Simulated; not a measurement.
# Er2N2, r2SCAN +U: a self-consistent calculation at fixed positions

Program: an electronic-structure code (development build), plane waves with its own PAW datasets. The cell is a known structure type with other elements put in, at an estimated volume. It was generated, and needn't be a real material.

## Input

Lengths are in Å, energies in eV and positions fractional. Keys for the starting density, mixing and convergence are left out.

```yaml
crystal:
  lattice:
    - [0.0, 2.394859, 2.394859]
    - [2.394859, 0.0, 2.394859]
    - [4.789718, 4.789718, 0.0]
  atoms:
    - { symbol: Er, position: [0.0, 0.0, 0.0], spin: 3.0 }
    - { symbol: Er, position: [0.0, 0.0, 0.5], spin: 3.0 }
    - { symbol: "N", position: [0.5, 0.5, 0.25] }
    - { symbol: "N", position: [0.5, 0.5, 0.75] }
kpoints:
  mp_grid: { grid: [6, 6, 3], shift: [0.0, 0.0, 0.5] }
magnetization:
  spin_polarized: true
scf:
  occupations: { method: gaussian, width: 0.0771 }
hamiltonian:
  pseudopotentials: { kind: paw }
  xc: r2scan
  hubbard:
    projectors: all-electron-ortho-atomic
    sites: [{ species: Er, l: f, u_eff: 6.98 }]
basis:
  ecutwfc: 500
```

## Result

- Free energy: -24976.3764 eV per cell, -6244.0941 eV per atom (its zero depends on the PAW datasets)
- Energy extrapolated to zero smearing: -24976.3764 eV per cell
- Valence electrons: 54
- k-points at the start of the run: 16
- Spin: collinear
- Total spin moment of the cell: about 6.0 μB

Electrons near each atom are the smooth valence density's integral over a sphere (radii in Å: Er 1.40, N 1.02). The spheres may overlap, only waves up to 11 Å⁻¹ are summed, and the values aren't ionic charges. The spin moments are the program's own, from other spheres that don't overlap.

| Atom | Electrons | Spin moment, μB |
|---|---|---|
| Er 1 | 20.05 | 3.00 |
| Er 2 | 20.05 | 3.00 |
| N 3 | 4.93 | -0.05 |
| N 4 | 4.93 | -0.05 |

Long-wave Fourier components of the smooth valence density, as its integral over the cell times exp(-iG·r), in electrons:

| h k l | d, Å | Re | Im |
|---|---|---|---|
| 0 0 2 | 2.765 | 20.6 | 0.00 |
| 0 1 0 | 2.765 | 20.6 | 0.00 |
| 1 0 0 | 2.765 | 20.6 | 0.00 |
| 1 1 2 | 2.765 | 20.6 | 0.00 |
| 0 1 2 | 2.395 | 29.9 | 0.00 |
| 1 0 2 | 2.395 | 29.9 | 0.00 |
| 1 1 0 | 2.395 | 29.9 | 0.00 |
| 0 1 -2 | 1.693 | 18.9 | 0.00 |
| 1 0 -2 | 1.693 | 18.9 | 0.00 |
| 1 1 4 | 1.693 | 18.9 | 0.00 |
| 1 -1 0 | 1.693 | 18.9 | 0.00 |
| 1 2 2 | 1.693 | 18.9 | 0.00 |
| 2 1 2 | 1.693 | 18.9 | 0.00 |
| 1 1 -2 | 1.444 | 10.5 | 0.00 |

This state isn't known to be the ground state. An open f shell has many self-consistent states, and a run often ends in a higher one.
